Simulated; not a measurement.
# AlS8Ge4, r2SCAN: a self-consistent calculation at fixed positions

Program: an electronic-structure code (development build), plane waves with its own PAW datasets. The cell is a known structure type with other elements put in, then strained and with its atoms displaced. It was generated, and needn't be a real material.

## Input

Lengths are in Å, energies in eV and positions fractional. Keys for the starting density, mixing and convergence are left out.

```yaml
crystal:
  lattice:
    - [0.026628, 4.802115, 5.009488]
    - [5.017349, 0.007387, 5.028729]
    - [4.844325, 4.648332, 0.180411]
  atoms:
    - { symbol: Al, position: [0.988729, 0.98838, 0.011037] }
    - { symbol: S, position: [0.601202, 0.656403, 0.645485] }
    - { symbol: S, position: [0.102277, 0.609826, 0.623859] }
    - { symbol: S, position: [0.656218, 0.632748, 0.083557] }
    - { symbol: S, position: [0.63612, 0.07777, 0.63728] }
    - { symbol: S, position: [0.116334, 0.132382, 0.121368] }
    - { symbol: S, position: [0.591205, 0.141776, 0.112885] }
    - { symbol: S, position: [0.123844, 0.153472, 0.606181] }
    - { symbol: S, position: [0.150883, 0.592142, 0.121593] }
    - { symbol: Ge, position: [0.406827, 0.422067, 0.373443] }
    - { symbol: Ge, position: [0.820575, 0.395326, 0.368186] }
    - { symbol: Ge, position: [0.395297, 0.396485, 0.785061] }
    - { symbol: Ge, position: [0.376977, 0.774772, 0.455658] }
kpoints:
  mp_grid: { grid: [3, 3, 4], shift: [0.0, 0.0, 0.5] }
magnetization:
  spin_polarized: false
scf:
  occupations: { method: fermi_dirac, width: 0.0872 }
  lower_state_search: "off"
hamiltonian:
  pseudopotentials: { kind: paw }
  xc: r2scan
basis:
  ecutwfc: 500
```

## Result

- Free energy: -24997.1427 eV per cell, -1922.8571 eV per atom (its zero depends on the PAW datasets)
- Energy extrapolated to zero smearing: -24997.0951 eV per cell
- Valence electrons: 107
- k-points at the start of the run: 18
- Spin: not polarised

Electrons near each atom are the smooth valence density's integral over a sphere (radii in Å: Al 1.40, S 1.32, Ge 1.40). The spheres may overlap, only waves up to 11 Å⁻¹ are summed, and the values aren't ionic charges.

| Atom | Electrons |
|---|---|
| Al 1 | 2.64 |
| S 2 | 5.48 |
| S 3 | 5.54 |
| S 4 | 5.47 |
| S 5 | 5.29 |
| S 6 | 5.43 |
| S 7 | 5.39 |
| S 8 | 5.39 |
| S 9 | 5.44 |
| Ge 10 | 13.27 |
| Ge 11 | 13.12 |
| Ge 12 | 13.33 |
| Ge 13 | 13.39 |

Long-wave Fourier components of the smooth valence density, as its integral over the cell times exp(-iG·r), in electrons:

| h k l | d, Å | Re | Im |
|---|---|---|---|
| 1 1 1 | 5.681 | -24.0 | 6.71 |
| 0 1 0 | 5.670 | -26.7 | -8.91 |
| 1 0 0 | 5.649 | -21.7 | -11.9 |
| 0 0 1 | 5.410 | -22.4 | -7.72 |
| 1 1 0 | 4.924 | 14.9 | 0.67 |
| 0 1 1 | 4.913 | 8.52 | 0.53 |
| 1 0 1 | 4.718 | 15.3 | 0.06 |
| 1 2 1 | 3.552 | 6.57 | 2.89 |
| 2 1 1 | 3.466 | 5.02 | 0.19 |
| 1 -1 0 | 3.458 | 4.08 | 5.27 |
| 1 0 -1 | 3.408 | 2.22 | 7.62 |
| 1 1 2 | 3.351 | 4.17 | -2.24 |
| 0 1 -1 | 3.349 | 8.69 | -7.94 |
| 2 2 1 | 3.011 | 6.81 | 10.5 |

This state isn't known to be the ground state.
